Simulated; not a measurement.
# U2O4, r2SCAN: a self-consistent calculation at fixed positions

Program: an electronic-structure code (development build), plane waves with its own PAW datasets. The cell is a known structure type with other elements put in, at an estimated volume. It was generated, and needn't be a real material.

## Input

Lengths are in Å, energies in eV and positions fractional. Keys for the starting density, mixing and convergence are left out.

```yaml
crystal:
  lattice:
    - [2.77329528, 2.77329528, 0.0]
    - [-2.77329528, 2.77329528, 0.0]
    - [0.0, 0.0, 5.54659057]
  symmetry: { detect: false, time_reversal: true }
  atoms:
    - { symbol: U, position: [0.0, 0.0, 0.0], spin: 2.0 }
    - { symbol: U, position: [0.5, 0.5, 0.5], spin: 2.0 }
    - { symbol: O, position: [0.5, 0.0, 0.25] }
    - { symbol: O, position: [0.0, 0.5, 0.75] }
    - { symbol: O, position: [0.5, 0.0, 0.75] }
    - { symbol: O, position: [0.0, 0.5, 0.25] }
kpoints:
  mp_grid: { grid: [5, 5, 3], shift: [0.5, 0.5, 0.5] }
magnetization:
  spin_polarized: true
scf:
  occupations: { method: fermi_dirac }
hamiltonian:
  pseudopotentials: { kind: paw }
  xc: r2scan
basis:
  ecutwfc: 500
```

## Result

- Free energy: -30484.0152 eV per cell, -5080.6692 eV per atom (its zero depends on the PAW datasets)
- Energy extrapolated to zero smearing: -30483.9857 eV per cell
- Valence electrons: 52
- k-points at the start of the run: 38
- Spin: collinear
- Total spin moment of the cell: about 4.0 μB

Electrons near each atom are the smooth valence density's integral over a sphere (radii in Å: U 1.40, O 0.95). The spheres may overlap, only waves up to 11 Å⁻¹ are summed, and the values aren't ionic charges. The spin moments are the program's own, from other spheres that don't overlap.

| Atom | Electrons | Spin moment, μB |
|---|---|---|
| U 1 | 10.82 | 1.76 |
| U 2 | 10.82 | 1.76 |
| O 3 | 5.74 | -0.03 |
| O 4 | 5.74 | -0.03 |
| O 5 | 5.74 | -0.03 |
| O 6 | 5.74 | -0.03 |

Long-wave Fourier components of the smooth valence density, as the integral over the cell of the density times exp(-iG·r), in electrons:

| h k l | d, Å | Re | Im |
|---|---|---|---|
| 0 1 1 | 3.202 | 12.2 | 0.00 |
| 0 1 -1 | 3.202 | 12.2 | 0.00 |
| 1 0 1 | 3.202 | 12.2 | 0.00 |
| 1 0 -1 | 3.202 | 12.2 | 0.00 |
| 0 0 2 | 2.773 | -7.72 | 0.00 |
| 1 1 0 | 2.773 | -7.65 | 0.00 |
| 1 -1 0 | 2.773 | -7.75 | 0.00 |
| 1 -1 1 | 2.481 | -0.06 | 0.00 |
| 1 -1 -1 | 2.481 | 0.06 | 0.00 |
| 0 1 2 | 2.264 | 0.05 | 0.00 |
| 0 1 -2 | 2.264 | -0.05 | 0.00 |
| 1 0 2 | 2.264 | -0.05 | 0.00 |
| 1 0 -2 | 2.264 | 0.05 | 0.00 |
| 1 1 2 | 1.961 | 15.7 | 0.00 |

This state isn't known to be the ground state. An open f shell has many self-consistent states, and a run often ends in a higher one.
